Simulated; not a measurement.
# Er2BaNiO5, PBE +U: a self-consistent calculation at fixed positions

Program: an electronic-structure code (development build), plane waves with its own PAW datasets. The cell is strained, with displaced atoms. It was generated, and needn't be a real material.

## Input

Lengths are in Å, energies in eV and positions fractional. Keys for the starting density, mixing and convergence are left out.

```yaml
crystal:
  lattice:
    - [-0.095933, 5.567229, 0.047153]
    - [3.74946, -0.062744, 0.007689]
    - [1.815195, 2.705842, -5.544085]
  atoms:
    - { symbol: Er, position: [0.232637, 0.22184, 0.583402], spin: 2.1 }
    - { symbol: Er, position: [0.820863, 0.803708, 0.404308], spin: 2.1 }
    - { symbol: Ba, position: [0.51979, 0.072517, 0.970156] }
    - { symbol: Ni, position: [0.986092, 0.481077, 0.008059], spin: 1.4 }
    - { symbol: O, position: [0.380964, 0.645567, 0.6922] }
    - { symbol: O, position: [0.9225, 0.638663, 0.718333] }
    - { symbol: O, position: [0.631717, 0.357354, 0.31611] }
    - { symbol: O, position: [0.109505, 0.350096, 0.289975] }
    - { symbol: O, position: [0.953333, 0.98668, 0.035308] }
  symmetry: { detect: false, time_reversal: true }
kpoints:
  mp_grid: { grid: [4, 5, 3], shift: [0.0, 0.5, 0.0] }
magnetization:
  spin_polarized: true
scf:
  occupations: { method: fermi_dirac, width: 0.0135 }
hamiltonian:
  pseudopotentials: { kind: paw }
  xc: pbe
  hubbard:
    projectors: all-electron-ortho-atomic
    sites:
      - { species: Er, l: f, u_eff: 5.21 }
      - { species: Ni, l: d, u_eff: 6.83 }
basis:
  ecutwfc: 420
```

## Result

- Free energy: -38808.2216 eV per cell, -4312.0246 eV per atom (its zero depends on the PAW datasets)
- Energy extrapolated to zero smearing: -38808.2216 eV per cell
- Valence electrons: 102
- k-points at the start of the run: 31
- Spin: collinear
- Total spin moment of the cell: about 8.0 μB

Electrons near each atom are the smooth valence density's integral over a sphere (radii in Å: Er 1.40, Ba 1.40, Ni 1.38, O 0.95). The spheres may overlap, only waves up to 11 Å⁻¹ are summed, and the values aren't ionic charges. The spin moments are the program's own, from other spheres that don't overlap.

| Atom | Electrons | Spin moment, μB |
|---|---|---|
| Er 1 | 20.17 | 2.94 |
| Er 2 | 20.20 | 2.93 |
| Ba 3 | 7.43 | 0.00 |
| Ni 4 | 18.29 | 1.61 |
| O 5 | 5.73 | 0.04 |
| O 6 | 5.73 | 0.04 |
| O 7 | 5.75 | 0.05 |
| O 8 | 5.71 | 0.04 |
| O 9 | 5.87 | 0.06 |

Long-wave Fourier components of the smooth valence density, as its integral over the cell times exp(-iG·r), in electrons:

| h k l | d, Å | Re | Im |
|---|---|---|---|
| 0 0 1 | 5.571 | -10.1 | -1.81 |
| 1 0 0 | 5.012 | 26.0 | 1.53 |
| 1 0 1 | 4.945 | 27.4 | -0.41 |
| 0 1 0 | 3.557 | -9.58 | -4.09 |
| 0 1 1 | 3.547 | -6.78 | -3.18 |
| 1 -1 0 | 3.159 | 15.2 | -2.30 |
| 1 0 -1 | 3.113 | -7.73 | 9.60 |
| 1 0 2 | 3.065 | -11.8 | 0.90 |
| 1 1 1 | 3.061 | 13.2 | -5.84 |
| 0 0 2 | 2.785 | 17.5 | -0.47 |
| 2 0 1 | 2.782 | 29.7 | -2.27 |
| 1 -1 -1 | 2.755 | -34.3 | 4.90 |
| 1 -1 1 | 2.741 | -33.4 | -0.20 |
| 1 1 0 | 2.697 | -32.9 | 6.24 |

This state isn't known to be the ground state. An open f shell has many self-consistent states, and a run often ends in a higher one.
